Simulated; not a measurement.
# Er2Cs2Se5SZn2, PBE: a self-consistent calculation at fixed positions

Program: an electronic-structure code (development build), plane waves with its own PAW datasets. The cell is a crystal's, with a point defect. It was generated, and needn't be a real material.

## Input

Lengths are in Å, energies in eV and positions fractional. Keys for the starting density, mixing and convergence are left out.

```yaml
crystal:
  lattice:
    - [4.107092, -0.002659, 0.00721]
    - [2.058654, -8.058932, 0.046773]
    - [-0.019017, 0.059268, -11.002197]
  atoms:
    - { symbol: Er, position: [0.01349, 0.996628, 0.993551] }
    - { symbol: Er, position: [0.98899, 0.991732, 0.4995] }
    - { symbol: Cs, position: [0.75056, 0.515205, 0.747174] }
    - { symbol: Cs, position: [0.264397, 0.472571, 0.249629] }
    - { symbol: Se, position: [0.369001, 0.240112, 0.93662] }
    - { symbol: Se, position: [0.605335, 0.751232, 0.449944] }
    - { symbol: S, position: [0.611798, 0.762636, 0.059502] }
    - { symbol: Se, position: [0.387975, 0.249579, 0.559439] }
    - { symbol: Se, position: [0.050608, 0.887202, 0.747265] }
    - { symbol: Se, position: [0.938475, 0.113934, 0.2481] }
    - { symbol: Zn, position: [0.450503, 0.073026, 0.749759] }
    - { symbol: Zn, position: [0.546476, 0.925066, 0.249211] }
kpoints:
  mp_grid: { grid: [5, 3, 2], shift: [0.5, 0.0, 0.0] }
magnetization:
  spin_polarized: false
scf:
  occupations: { method: fermi_dirac, width: 0.0184 }
  lower_state_search: "off"
hamiltonian:
  pseudopotentials: { kind: paw }
  xc: pbe
basis:
  ecutwfc: 420
```

## Result

- Free energy: -70413.9534 eV per cell, -5867.8294 eV per atom (its zero depends on the PAW datasets)
- Energy extrapolated to zero smearing: -70413.9067 eV per cell
- Valence electrons: 172
- k-points at the start of the run: 16
- Spin: not polarised

Electrons near each atom are the smooth valence density's integral over a sphere (radii in Å: Er 1.40, Cs 1.40, Se 1.40, S 1.32, Zn 1.40). The spheres may overlap, only waves up to 11 Å⁻¹ are summed, and the values aren't ionic charges.

| Atom | Electrons |
|---|---|
| Er 1 | 19.88 |
| Er 2 | 19.89 |
| Cs 3 | 6.70 |
| Cs 4 | 6.69 |
| Se 5 | 15.04 |
| Se 6 | 15.00 |
| S 7 | 5.24 |
| Se 8 | 14.99 |
| Se 9 | 15.11 |
| Se 10 | 15.08 |
| Zn 11 | 11.28 |
| Zn 12 | 11.19 |

Long-wave Fourier components of the smooth valence density, as its integral over the cell times exp(-iG·r), in electrons:

| h k l | d, Å | Re | Im |
|---|---|---|---|
| 0 0 1 | 11.002 | -9.78 | 5.59 |
| 0 1 0 | 8.057 | 70.4 | -8.70 |
| 0 1 -1 | 6.534 | -5.13 | -10.8 |
| 0 1 1 | 6.467 | 7.44 | -8.87 |
| 0 0 2 | 5.501 | 11.3 | 5.99 |
| 0 1 -2 | 4.566 | 13.3 | -4.97 |
| 0 1 2 | 4.521 | 4.39 | -2.05 |
| 0 2 0 | 4.029 | 15.8 | 2.41 |
| 1 1 0 | 3.981 | 8.90 | 6.42 |
| 1 0 0 | 3.979 | 7.45 | -6.85 |
| 0 2 -1 | 3.796 | 15.1 | 0.66 |
| 0 2 1 | 3.770 | 2.21 | -5.34 |
| 1 1 -1 | 3.751 | 17.1 | 5.32 |
| 1 0 -1 | 3.742 | -7.59 | -7.13 |

This state isn't known to be the ground state.
